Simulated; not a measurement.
# Os2FeDy6, r2SCAN: a self-consistent calculation at fixed positions

Program: an electronic-structure code (development build), plane waves with its own PAW datasets. The cell is a known structure type with other elements put in, at an estimated volume. It was generated, and needn't be a real material.

## Input

Lengths are in Å, energies in eV and positions fractional. Keys for the starting density, mixing and convergence are left out.

```yaml
crystal:
  lattice:
    - [3.92085146, 6.79111003, 0.0]
    - [-3.92085146, 6.79111003, 0.0]
    - [0.0, 0.0, 3.99986633]
  atoms:
    - { symbol: Os, position: [0.3333, 0.3334, 0.0], spin: 2.0 }
    - { symbol: Os, position: [0.6667, 0.6666, 0.0], spin: -2.0 }
    - { symbol: Fe, position: [0.0, 0.0, 0.5], spin: 4.0 }
    - { symbol: Dy, position: [0.599, 0.401, 0.5], spin: -5.0 }
    - { symbol: Dy, position: [0.401, 0.0, 0.5], spin: 5.0 }
    - { symbol: Dy, position: [0.0, 0.599, 0.5], spin: -5.0 }
    - { symbol: Dy, position: [0.24, 0.76, 0.0], spin: 5.0 }
    - { symbol: Dy, position: [0.76, 0.0, 0.0], spin: -5.0 }
    - { symbol: Dy, position: [0.0, 0.24, 0.0], spin: 5.0 }
kpoints:
  mp_grid: { grid: [3, 3, 5], shift: [0.0, 0.0, 0.0] }
magnetization:
  spin_polarized: true
scf:
  occupations: { method: fermi_dirac }
hamiltonian:
  pseudopotentials: { kind: paw }
  xc: r2scan
basis:
  ecutwfc: 500
```

## Result

- Free energy: -90989.6163 eV per cell, -10109.9574 eV per atom (its zero depends on the PAW datasets)
- Energy extrapolated to zero smearing: -90989.4276 eV per cell
- Valence electrons: 168
- k-points at the start of the run: 23 (the crystal's symmetry wasn't imposed)
- Spin: collinear
- Total spin moment of the cell: about 0.5 μB

Electrons near each atom are the smooth valence density's integral over a sphere (radii in Å: Os 1.40, Fe 1.40, Dy 1.40). The spheres may overlap, only waves up to 11 Å⁻¹ are summed, and the values aren't ionic charges. The spin moments are the program's own, from other spheres that don't overlap.

| Atom | Electrons | Spin moment, μB |
|---|---|---|
| Os 1 | 14.75 | -0.07 |
| Os 2 | 14.75 | -0.04 |
| Fe 3 | 15.82 | 1.79 |
| Dy 4 | 17.77 | -4.92 |
| Dy 5 | 17.77 | 4.84 |
| Dy 6 | 17.77 | -4.92 |
| Dy 7 | 17.94 | 4.78 |
| Dy 8 | 17.94 | -5.03 |
| Dy 9 | 17.95 | 4.78 |

Long-wave Fourier components of the smooth valence density, as its integral over the cell times exp(-iG·r), in electrons:

| h k l | d, Å | Re | Im |
|---|---|---|---|
| 0 1 0 | 6.791 | 9.57 | 0.00 |
| 1 0 0 | 6.791 | 9.58 | 0.00 |
| 1 1 0 | 6.791 | 9.58 | 0.00 |
| 0 0 1 | 4.000 | 10.1 | 0.00 |
| 1 -1 0 | 3.921 | 4.06 | -3.60 |
| 1 2 0 | 3.921 | 4.05 | -3.59 |
| 2 1 0 | 3.921 | 4.06 | 3.60 |
| 0 1 1 | 3.446 | 1.26 | 0.01 |
| 0 1 -1 | 3.446 | 1.26 | -0.01 |
| 1 0 1 | 3.446 | 1.27 | 0.00 |
| 1 0 -1 | 3.446 | 1.27 | 0.00 |
| 1 1 1 | 3.446 | 1.27 | 0.00 |
| 1 1 -1 | 3.446 | 1.27 | -0.01 |
| 0 2 0 | 3.396 | 11.0 | -0.01 |

This state isn't known to be the ground state. An open f shell has many self-consistent states, and a run often ends in a higher one.
